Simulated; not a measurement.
# KYS2, BLYP: a self-consistent calculation at fixed positions

Program: an electronic-structure code (development build), plane waves with its own PAW datasets. The cell is a known structure type with other elements put in, at an estimated volume. It was generated, and needn't be a real material.

## Input

Lengths are in Å, energies in eV and positions fractional. Keys for the starting density, mixing and convergence are left out.

```yaml
crystal:
  lattice:
    - [2.028273, 3.51307, 0.0]
    - [-2.028273, 3.51307, 0.0]
    - [-2.028273, 1.17102, 7.403739]
  atoms:
    - { symbol: K, position: [0.0, 0.0, 0.0] }
    - { symbol: "Y", position: [0.5, 0.0, 0.5] }
    - { symbol: S, position: [0.23407, 0.53186, 0.70221] }
    - { symbol: S, position: [0.76593, 0.46814, 0.29779] }
kpoints:
  mp_grid: { grid: [5, 5, 3], shift: [0.0, 0.0, 0.0] }
magnetization:
  spin_polarized: false
scf:
  occupations: { method: fermi_dirac, width: 0.0451 }
  lower_state_search: "off"
hamiltonian:
  pseudopotentials: { kind: paw }
  xc: blyp
basis:
  ecutwfc: 420
```

## Result

- Free energy: -7226.0105 eV per cell, -1806.5026 eV per atom (its zero depends on the PAW datasets)
- Energy extrapolated to zero smearing: -7226.0105 eV per cell
- Valence electrons: 32
- k-points at the start of the run: 24
- Spin: not polarised

Electrons near each atom are the smooth valence density's integral over a sphere (radii in Å: K 1.40, Y 1.40, S 1.32). The spheres may overlap, only waves up to 11 Å⁻¹ are summed, and the values aren't ionic charges.

| Atom | Electrons |
|---|---|
| K 1 | 7.85 |
| Y 2 | 8.79 |
| S 3 | 5.41 |
| S 4 | 5.41 |

Long-wave Fourier components of the smooth valence density, as its integral over the cell times exp(-iG·r), in electrons:

| h k l | d, Å | Re | Im |
|---|---|---|---|
| 0 0 1 | 7.404 | -4.64 | 0.00 |
| 0 0 2 | 3.702 | 6.29 | 0.00 |
| 1 0 0 | 3.470 | 0.35 | 0.00 |
| 0 1 1 | 3.470 | 0.35 | 0.00 |
| 1 1 0 | 3.470 | 0.35 | 0.00 |
| 1 0 -1 | 3.349 | 5.06 | 0.00 |
| 0 1 0 | 3.349 | 5.06 | 0.00 |
| 1 1 1 | 3.349 | 5.06 | 0.00 |
| 0 1 2 | 2.969 | 15.1 | 0.00 |
| 1 0 1 | 2.969 | 15.1 | 0.00 |
| 1 1 -1 | 2.969 | 15.1 | 0.00 |
| 1 0 -2 | 2.756 | 2.15 | 0.00 |
| 0 1 -1 | 2.756 | 2.15 | 0.00 |
| 1 1 2 | 2.756 | 2.15 | 0.00 |

This state isn't known to be the ground state.
